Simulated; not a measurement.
# H8Cl2N4Lu, a composed functional: a self-consistent calculation at fixed positions

Program: an electronic-structure code (development build), plane waves with its own PAW datasets. The cell is a known structure type with other elements put in, at an estimated volume. It was generated, and needn't be a real material.

## Input

Lengths are in Å, energies in eV and positions fractional. Keys for the starting density, mixing and convergence are left out.

```yaml
crystal:
  lattice:
    - [4.580472, 4.035299, 0.0]
    - [4.580472, -4.035299, 0.0]
    - [1.126806, 0.0, -4.054885]
  atoms:
    - { symbol: H, position: [0.325, 0.999, 0.464] }
    - { symbol: H, position: [0.001, 0.675, 0.536] }
    - { symbol: H, position: [0.675, 0.001, 0.536] }
    - { symbol: H, position: [0.999, 0.325, 0.464] }
    - { symbol: Cl, position: [0.2868, 0.2868, 0.0] }
    - { symbol: Cl, position: [0.7132, 0.7132, 0.0] }
    - { symbol: "N", position: [0.239, 0.855, 0.619] }
    - { symbol: "N", position: [0.145, 0.761, 0.381] }
    - { symbol: "N", position: [0.761, 0.145, 0.381] }
    - { symbol: "N", position: [0.855, 0.239, 0.619] }
    - { symbol: H, position: [0.384, 0.734, 0.67] }
    - { symbol: H, position: [0.266, 0.616, 0.33] }
    - { symbol: H, position: [0.616, 0.266, 0.33] }
    - { symbol: H, position: [0.734, 0.384, 0.67] }
    - { symbol: Lu, position: [0.0, 0.0, 0.0] }
kpoints:
  mp_grid: { grid: [3, 3, 5], shift: [0.0, 0.0, 0.5] }
magnetization:
  spin_polarized: false
scf:
  occupations: { method: fermi_dirac }
  lower_state_search: "off"
hamiltonian:
  pseudopotentials: { kind: paw }
  xc: { exchange: r2scan, correlation: pbe }
basis:
  ecutwfc: 500
```

## Result

- Free energy: -18582.5973 eV per cell, -1238.8398 eV per atom (its zero depends on the PAW datasets)
- Energy extrapolated to zero smearing: -18582.5563 eV per cell
- Valence electrons: 67
- k-points at the start of the run: 16
- Spin: not polarised

Electrons near each atom are the smooth valence density's integral over a sphere (radii in Å: H 0.66, Cl 1.28, N 1.02, Lu 1.40). The spheres may overlap, only waves up to 11 Å⁻¹ are summed, and the values aren't ionic charges.

| Atom | Electrons |
|---|---|
| H 1 | 0.82 |
| H 2 | 0.82 |
| H 3 | 0.82 |
| H 4 | 0.82 |
| Cl 5 | 6.27 |
| Cl 6 | 6.27 |
| N 7 | 5.38 |
| N 8 | 5.38 |
| N 9 | 5.38 |
| N 10 | 5.38 |
| H 11 | 0.82 |
| H 12 | 0.82 |
| H 13 | 0.82 |
| H 14 | 0.82 |
| Lu 15 | 23.30 |

Long-wave Fourier components of the smooth valence density, as its integral over the cell times exp(-iG·r), in electrons:

| h k l | d, Å | Re | Im |
|---|---|---|---|
| 0 1 0 | 5.956 | 25.1 | 0.00 |
| 1 0 0 | 5.956 | 25.1 | 0.00 |
| 1 1 0 | 4.413 | 26.0 | 0.00 |
| 0 0 1 | 4.055 | 13.9 | 0.00 |
| 1 -1 0 | 4.035 | 14.8 | 0.00 |
| 0 1 1 | 3.675 | 13.6 | 0.00 |
| 1 0 1 | 3.675 | 13.6 | 0.00 |
| 1 1 1 | 3.487 | 8.90 | 0.00 |
| 0 1 -1 | 3.101 | 11.9 | 0.00 |
| 1 0 -1 | 3.101 | 11.9 | 0.00 |
| 0 2 0 | 2.978 | 2.13 | 0.00 |
| 2 0 0 | 2.978 | 2.13 | 0.00 |
| 1 -1 1 | 2.860 | 31.8 | 0.00 |
| 1 -1 -1 | 2.860 | 31.8 | 0.00 |

This state isn't known to be the ground state.
